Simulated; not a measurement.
# Zr2Si2Al2, a composed functional: a self-consistent calculation at fixed positions

Program: an electronic-structure code (development build), plane waves with its own PAW datasets. The cell is a known structure type with other elements put in, then strained and with its atoms displaced. It was generated, and needn't be a real material.

## Input

Lengths are in Å, energies in eV and positions fractional. Keys for the starting density, mixing and convergence are left out.

```yaml
crystal:
  lattice:
    - [3.406046, -0.001548, -0.002053]
    - [-0.001548, 3.40141, -0.002226]
    - [-0.004706, -0.005102, 7.796992]
  atoms:
    - { symbol: Zr, position: [0.995017, 0.501095, 0.25646] }
    - { symbol: Zr, position: [0.516319, 0.038492, 0.732531] }
    - { symbol: Si, position: [0.023045, 0.975293, 0.998413] }
    - { symbol: Si, position: [0.489953, 0.529603, 0.994194] }
    - { symbol: Al, position: [0.99515, 0.540455, 0.605831] }
    - { symbol: Al, position: [0.488775, 0.996615, 0.378856] }
kpoints:
  mp_grid: { grid: [5, 5, 3], shift: [0.5, 0.0, 0.0] }
magnetization:
  spin_polarized: false
scf:
  occupations: { method: gaussian, width: 0.0296 }
  lower_state_search: "off"
hamiltonian:
  pseudopotentials: { kind: paw }
  xc: { exchange: { pbe: 0.5, b88: 0.5 }, correlation: pbesol }
basis:
  ecutwfc: 420
```

## Result

- Free energy: -10755.1729 eV per cell, -1792.5288 eV per atom (its zero depends on the PAW datasets)
- Energy extrapolated to zero smearing: -10755.1711 eV per cell
- Valence electrons: 38
- k-points at the start of the run: 38
- Spin: not polarised

Electrons near each atom are the smooth valence density's integral over a sphere (radii in Å: Zr 1.40, Si 1.40, Al 1.40). The spheres may overlap, only waves up to 11 Å⁻¹ are summed, and the values aren't ionic charges.

| Atom | Electrons |
|---|---|
| Zr 1 | 10.67 |
| Zr 2 | 10.61 |
| Si 3 | 4.01 |
| Si 4 | 4.01 |
| Al 5 | 2.52 |
| Al 6 | 2.52 |

Long-wave Fourier components of the smooth valence density, as its integral over the cell times exp(-iG·r), in electrons:

| h k l | d, Å | Re | Im |
|---|---|---|---|
| 0 0 1 | 7.797 | 1.51 | -0.08 |
| 0 0 2 | 3.898 | -11.3 | -0.86 |
| 1 0 0 | 3.406 | 0.04 | 0.54 |
| 0 1 0 | 3.401 | -0.18 | -0.77 |
| 1 0 -1 | 3.123 | 0.87 | 11.4 |
| 1 0 1 | 3.120 | -0.12 | -12.0 |
| 0 1 -1 | 3.119 | -1.83 | -11.0 |
| 0 1 1 | 3.116 | 1.06 | 12.0 |
| 0 0 3 | 2.599 | 3.75 | 0.35 |
| 1 0 -2 | 2.567 | -0.23 | -1.70 |
| 0 1 -2 | 2.565 | 0.41 | 2.34 |
| 1 0 2 | 2.563 | 0.05 | 0.12 |
| 0 1 2 | 2.561 | 0.00 | 0.38 |
| 1 -1 0 | 2.408 | -7.95 | -0.84 |

This state isn't known to be the ground state.
